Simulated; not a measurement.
# LiBa2FeO6, PBE: a self-consistent calculation at fixed positions

Program: an electronic-structure code (development build), plane waves with its own PAW datasets. The cell is a known structure type with other elements put in, at an estimated volume. It was generated, and needn't be a real material.

## Input

Lengths are in Å, energies in eV and positions fractional. Keys for the starting density, mixing and convergence are left out.

```yaml
crystal:
  lattice:
    - [0.0, 4.045759, 4.045759]
    - [4.045759, 0.0, 4.045759]
    - [4.045759, 4.045759, 0.0]
  atoms:
    - { symbol: Li, position: [0.5, 0.5, 0.5] }
    - { symbol: Ba, position: [0.25, 0.25, 0.25] }
    - { symbol: Ba, position: [0.75, 0.75, 0.75] }
    - { symbol: Fe, position: [0.0, 0.0, 0.0] }
    - { symbol: O, position: [0.767, 0.233, 0.233] }
    - { symbol: O, position: [0.233, 0.767, 0.233] }
    - { symbol: O, position: [0.233, 0.767, 0.767] }
    - { symbol: O, position: [0.767, 0.233, 0.767] }
    - { symbol: O, position: [0.233, 0.233, 0.767] }
    - { symbol: O, position: [0.767, 0.767, 0.233] }
kpoints:
  mp_grid: { grid: [4, 4, 4], shift: [0.0, 0.0, 0.0] }
magnetization:
  spin_polarized: false
scf:
  occupations: { method: fermi_dirac }
  lower_state_search: "off"
hamiltonian:
  pseudopotentials: { kind: paw }
  xc: pbe
basis:
  ecutwfc: 420
```

## Result

- Free energy: -19991.3391 eV per cell, -1999.1339 eV per atom (its zero depends on the PAW datasets)
- Energy extrapolated to zero smearing: -19991.1307 eV per cell
- Valence electrons: 75
- k-points at the start of the run: 8
- Spin: not polarised

Electrons near each atom are the smooth valence density's integral over a sphere (radii in Å: Li 1.40, Ba 1.40, Fe 1.40, O 0.95). The spheres may overlap, only waves up to 11 Å⁻¹ are summed, and the values aren't ionic charges.

| Atom | Electrons |
|---|---|
| Li 1 | 3.06 |
| Ba 2 | 7.39 |
| Ba 3 | 7.39 |
| Fe 4 | 17.13 |
| O 5 | 5.55 |
| O 6 | 5.55 |
| O 7 | 5.55 |
| O 8 | 5.55 |
| O 9 | 5.55 |
| O 10 | 5.55 |

Long-wave Fourier components of the smooth valence density, as its integral over the cell times exp(-iG·r), in electrons:

| h k l | d, Å | Re | Im |
|---|---|---|---|
| 0 0 1 | 4.672 | 14.6 | 0.00 |
| 0 1 0 | 4.672 | 14.6 | 0.00 |
| 1 0 0 | 4.672 | 14.6 | 0.00 |
| 1 1 1 | 4.672 | 14.6 | 0.00 |
| 0 1 1 | 4.046 | 14.9 | 0.00 |
| 1 0 1 | 4.046 | 14.9 | 0.00 |
| 1 1 0 | 4.046 | 14.9 | 0.00 |
| 0 1 -1 | 2.861 | 10.7 | 0.00 |
| 1 0 -1 | 2.861 | 10.7 | 0.00 |
| 1 1 2 | 2.861 | 10.7 | 0.00 |
| 1 2 1 | 2.861 | 10.7 | 0.00 |
| 1 -1 0 | 2.861 | 10.7 | 0.00 |
| 2 1 1 | 2.861 | 10.7 | 0.00 |
| 0 1 2 | 2.440 | 7.36 | 0.00 |

This state isn't known to be the ground state.
